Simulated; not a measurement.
# CeRu5, PBE: a self-consistent calculation at fixed positions

Program: an electronic-structure code (development build), plane waves with its own PAW datasets. The cell is a known structure type with other elements put in, then strained and with its atoms displaced. It was generated, and needn't be a real material.

## Input

Lengths are in Å, energies in eV and positions fractional. Keys for the starting density, mixing and convergence are left out.

```yaml
crystal:
  lattice:
    - [5.205408, -0.062374, 0.055655]
    - [-2.656721, 4.552963, -0.062842]
    - [0.043543, -0.031632, 4.151736]
  atoms:
    - { symbol: Ce, position: [0.979558, 0.994996, 0.995156] }
    - { symbol: Ru, position: [0.48972, 0.993956, 0.447577] }
    - { symbol: Ru, position: [0.484389, 0.495077, 0.486366] }
    - { symbol: Ru, position: [0.999245, 0.520162, 0.481546] }
    - { symbol: Ru, position: [0.355632, 0.675242, 0.028822] }
    - { symbol: Ru, position: [0.640861, 0.318382, 0.984207] }
kpoints:
  mp_grid: { grid: [4, 4, 4], shift: [0.5, 0.5, 0.5] }
magnetization:
  spin_polarized: false
scf:
  occupations: { method: fermi_dirac }
  lower_state_search: "off"
hamiltonian:
  pseudopotentials: { kind: paw }
  xc: pbe
basis:
  ecutwfc: 420
```

## Result

- Free energy: -35967.5052 eV per cell, -5994.5842 eV per atom (its zero depends on the PAW datasets)
- Energy extrapolated to zero smearing: -35967.3482 eV per cell
- Valence electrons: 92
- k-points at the start of the run: 32
- Spin: not polarised

Electrons near each atom are the smooth valence density's integral over a sphere (radii in Å: Ce 1.40, Ru 1.40). The spheres may overlap, only waves up to 11 Å⁻¹ are summed, and the values aren't ionic charges.

| Atom | Electrons |
|---|---|
| Ce 1 | 9.44 |
| Ru 2 | 15.69 |
| Ru 3 | 15.54 |
| Ru 4 | 15.46 |
| Ru 5 | 15.70 |
| Ru 6 | 15.46 |

Long-wave Fourier components of the smooth valence density, as its integral over the cell times exp(-iG·r), in electrons:

| h k l | d, Å | Re | Im |
|---|---|---|---|
| 1 -1 0 | 4.557 | -15.9 | -0.31 |
| 0 1 0 | 4.520 | -15.9 | 1.70 |
| 1 0 0 | 4.464 | -20.7 | -1.17 |
| 0 0 1 | 4.151 | -4.55 | -7.16 |
| 1 -1 1 | 3.109 | 7.94 | 5.32 |
| 0 1 -1 | 3.080 | 3.77 | -0.76 |
| 1 0 1 | 3.056 | -0.73 | 5.61 |
| 0 1 1 | 3.035 | 9.02 | -2.07 |
| 1 -1 -1 | 3.030 | 3.08 | -2.63 |
| 1 0 -1 | 3.024 | 4.08 | -1.41 |
| 1 -2 0 | 2.635 | 11.6 | 1.68 |
| 2 -1 0 | 2.602 | 11.2 | -0.94 |
| 1 1 0 | 2.581 | 11.0 | 2.23 |
| 2 -2 0 | 2.278 | 14.2 | 3.74 |

This state isn't known to be the ground state.
